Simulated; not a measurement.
# SrCd2Sb2, r2SCANh: a self-consistent calculation at fixed positions

Program: an electronic-structure code (development build), plane waves with its own PAW datasets. The cell matches entry 7221362 of the Crystallography Open Database, at 1.005 times its volume per atom.

## Input

Lengths are in Å, energies in eV and positions fractional. Keys for the starting density, mixing and convergence are left out.

```yaml
crystal:
  lattice:
    - [2.358369, 4.084812, 0.0]
    - [-2.358369, 4.084812, 0.0]
    - [0.0, 0.0, 7.834854]
  atoms:
    - { symbol: Sr, position: [0.0, 0.0, 0.0] }
    - { symbol: Cd, position: [0.3333, 0.3334, 0.6308] }
    - { symbol: Cd, position: [0.6667, 0.6666, 0.3692] }
    - { symbol: Sb, position: [0.3333, 0.3334, 0.2508] }
    - { symbol: Sb, position: [0.6667, 0.6666, 0.7492] }
kpoints:
  mp_grid: { grid: [3, 3, 1], shift: [0, 0, 0] }
magnetization:
  spin_polarized: false
scf:
  occupations: { method: fermi_dirac, width: 0.0449 }
hamiltonian:
  pseudopotentials: { kind: paw }
  xc: r2scanh
basis:
  ecutwfc: 500
```

## Result

The hybrid ran on the mesh above. Its free energy and density were then corrected to a 5×5×3 mesh, by adding the change that an r2SCAN run showed between the two meshes.

- Free energy: -33092.7053 eV per cell, -6618.5411 eV per atom (its zero depends on the PAW datasets)
- Valence electrons: 80
- k-points at the start of the run: 4
- Spin: not polarised

Electrons near each atom are the smooth valence density's integral over a sphere (radii in Å: Sr 1.40, Cd 1.40, Sb 1.40). The spheres may overlap, only waves up to 11 Å⁻¹ are summed, and the values aren't ionic charges.

| Atom | Electrons |
|---|---|
| Sr 1 | 7.99 |
| Cd 2 | 18.69 |
| Cd 3 | 18.69 |
| Sb 4 | 13.25 |
| Sb 5 | 13.25 |

Long-wave Fourier components of the smooth valence density, as its integral over the cell times exp(-iG·r), in electrons:

| h k l | d, Å | Re | Im |
|---|---|---|---|
| 0 0 1 | 7.835 | -17.0 | 0.00 |
| 0 1 0 | 4.085 | -20.8 | 0.00 |
| 1 0 0 | 4.085 | -20.8 | 0.00 |
| 1 1 0 | 4.085 | -20.8 | 0.00 |
| 0 0 2 | 3.917 | -17.9 | 0.00 |
| 0 1 1 | 3.622 | 17.0 | 0.00 |
| 0 1 -1 | 3.622 | 14.6 | 0.00 |
| 1 0 1 | 3.622 | 17.0 | 0.00 |
| 1 0 -1 | 3.622 | 14.6 | 0.00 |
| 1 1 1 | 3.622 | 14.6 | 0.00 |
| 1 1 -1 | 3.622 | 17.0 | 0.00 |
| 0 1 2 | 2.827 | -8.49 | 0.00 |
| 0 1 -2 | 2.827 | 35.9 | 0.00 |
| 1 0 2 | 2.827 | -8.50 | 0.00 |

This state isn't known to be the ground state.
